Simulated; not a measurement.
# COHCl, r2SCAN: a self-consistent calculation at fixed positions

Program: an electronic-structure code (development build), plane waves with its own PAW datasets. The system is an isolated atom, molecule or cluster in a periodic box.

## Input

Lengths are in Å, energies in eV and positions fractional. Keys for the starting density, mixing and convergence are left out.

```yaml
crystal:
  lattice:
    - [11.007944, 0.0, 0.0]
    - [0.0, 10.908692, 0.0]
    - [0.0, 0.0, 11.39052]
  atoms:
    - { symbol: C, position: [0.494956275, 0.461382265, 0.509534644] }
    - { symbol: O, position: [0.437026752, 0.440651346, 0.594645038] }
    - { symbol: H, position: [0.580557147, 0.423259158, 0.493353298] }
    - { symbol: Cl, position: [0.419442853, 0.576740842, 0.405354962] }
kpoints:
  mp_grid: { grid: [1, 1, 1], shift: [0.0, 0.0, 0.0] }
magnetization:
  spin_polarized: false
scf:
  occupations: { method: gaussian, width: 0.0212 }
  lower_state_search: "off"
hamiltonian:
  pseudopotentials: { kind: paw }
  xc: r2scan
basis:
  ecutwfc: 500
```

## Result

- Free energy: -1918.7493 eV per cell, -479.6873 eV per atom (its zero depends on the PAW datasets)
- Energy extrapolated to zero smearing: -1918.7493 eV per cell
- Valence electrons: 18
- k-points at the start of the run: 1
- Spin: not polarised

Electrons near each atom are the smooth valence density's integral over a sphere (radii in Å: C 1.06, O 0.95, H 0.66, Cl 1.28). The spheres may overlap, only waves up to 11 Å⁻¹ are summed, and the values aren't ionic charges.

| Atom | Electrons |
|---|---|
| C 1 | 4.98 |
| O 2 | 5.97 |
| H 3 | 0.91 |
| Cl 4 | 6.21 |

Long-wave Fourier components of the smooth valence density, as its integral over the cell times exp(-iG·r), in electrons:

| h k l | d, Å | Re | Im |
|---|---|---|---|
| 0 0 1 | 11.390 | -15.1 | -0.23 |
| 1 0 0 | 11.008 | -15.8 | -5.32 |
| 0 1 0 | 10.909 | -15.9 | -0.32 |
| 1 0 1 | 7.916 | 12.9 | 4.12 |
| 1 0 -1 | 7.916 | 13.7 | 4.25 |
| 0 1 1 | 7.878 | 16.2 | 0.46 |
| 0 1 -1 | 7.878 | 10.4 | 0.54 |
| 1 1 0 | 7.748 | 14.7 | 5.16 |
| 1 -1 0 | 7.748 | 13.3 | 4.09 |
| 1 1 1 | 6.407 | -14.6 | -5.22 |
| 1 1 -1 | 6.407 | -10.1 | -3.36 |
| 1 -1 1 | 6.407 | -8.40 | -1.52 |
| 1 -1 -1 | 6.407 | -14.0 | -4.45 |
| 0 0 2 | 5.695 | 8.15 | -0.13 |

This state isn't known to be the ground state.
